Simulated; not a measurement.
# Cr4O6, a composed functional: a self-consistent calculation at fixed positions

Program: an electronic-structure code (development build), plane waves with its own PAW datasets. The cell is strained, with displaced atoms. It was generated, and needn't be a real material.

## Input

Lengths are in Å, energies in eV and positions fractional. Keys for the starting density, mixing and convergence are left out.

```yaml
crystal:
  lattice:
    - [5.31530235, 0.00162635, 0.02151346]
    - [3.0500605, 4.36490641, 0.00769439]
    - [3.06562426, 1.58729881, 4.0696157]
  atoms:
    - { symbol: Cr, position: [0.09883346, 0.09139763, 0.1067482] }
    - { symbol: Cr, position: [0.39001652, 0.39152195, 0.40242223] }
    - { symbol: Cr, position: [0.89478567, 0.89504909, 0.91329903] }
    - { symbol: Cr, position: [0.61409202, 0.60316572, 0.57958018] }
    - { symbol: O, position: [0.71960945, 0.81579203, 0.24131548] }
    - { symbol: O, position: [0.27126792, 0.69012636, 0.7911054] }
    - { symbol: O, position: [0.8028718, 0.25358772, 0.69956146] }
    - { symbol: O, position: [0.30192552, 0.1954515, 0.76041683] }
    - { symbol: O, position: [0.75457532, 0.29090523, 0.19895572] }
    - { symbol: O, position: [0.20050559, 0.75092215, 0.30205916] }
kpoints:
  mp_grid: { grid: [5, 5, 5], shift: [0.0, 0.5, 0.0] }
magnetization:
  spin_polarized: false
scf:
  occupations: { method: fermi_dirac }
  lower_state_search: "off"
hamiltonian:
  pseudopotentials: { kind: paw }
  xc: { exchange: rpbe, correlation: vwn5 }
basis:
  ecutwfc: 420
```

## Result

- Free energy: -17062.7052 eV per cell, -1706.2705 eV per atom (its zero depends on the PAW datasets)
- Energy extrapolated to zero smearing: -17062.5971 eV per cell
- Valence electrons: 92
- k-points at the start of the run: 63
- Spin: not polarised

Electrons near each atom are the smooth valence density's integral over a sphere (radii in Å: Cr 1.40, O 0.95). The spheres may overlap, only waves up to 11 Å⁻¹ are summed, and the values aren't ionic charges.

| Atom | Electrons |
|---|---|
| Cr 1 | 19.45 |
| Cr 2 | 18.43 |
| Cr 3 | 18.86 |
| Cr 4 | 19.29 |
| O 5 | 7.02 |
| O 6 | 6.47 |
| O 7 | 6.53 |
| O 8 | 6.59 |
| O 9 | 6.58 |
| O 10 | 6.66 |

Long-wave Fourier components of the smooth valence density, as its integral over the cell times exp(-iG·r), in electrons:

| h k l | d, Å | Re | Im |
|---|---|---|---|
| 1 1 1 | 4.508 | 2.25 | 0.41 |
| 0 1 0 | 4.066 | 1.11 | 0.13 |
| 0 0 1 | 4.059 | -0.33 | -2.03 |
| 1 0 0 | 4.046 | 0.94 | 0.74 |
| 1 0 1 | 3.612 | 21.8 | -1.02 |
| 0 1 1 | 3.600 | 23.2 | -1.06 |
| 1 1 0 | 3.589 | 19.8 | 0.95 |
| 1 1 2 | 2.652 | -34.5 | -1.63 |
| 1 2 1 | 2.647 | -35.2 | -1.49 |
| 2 1 1 | 2.641 | -36.3 | 0.20 |
| 0 1 -1 | 2.460 | 24.9 | 1.53 |
| 1 -1 0 | 2.458 | 24.7 | -0.08 |
| 1 0 -1 | 2.447 | 23.8 | 1.51 |
| 2 1 2 | 2.287 | 0.62 | 2.45 |

This state isn't known to be the ground state.
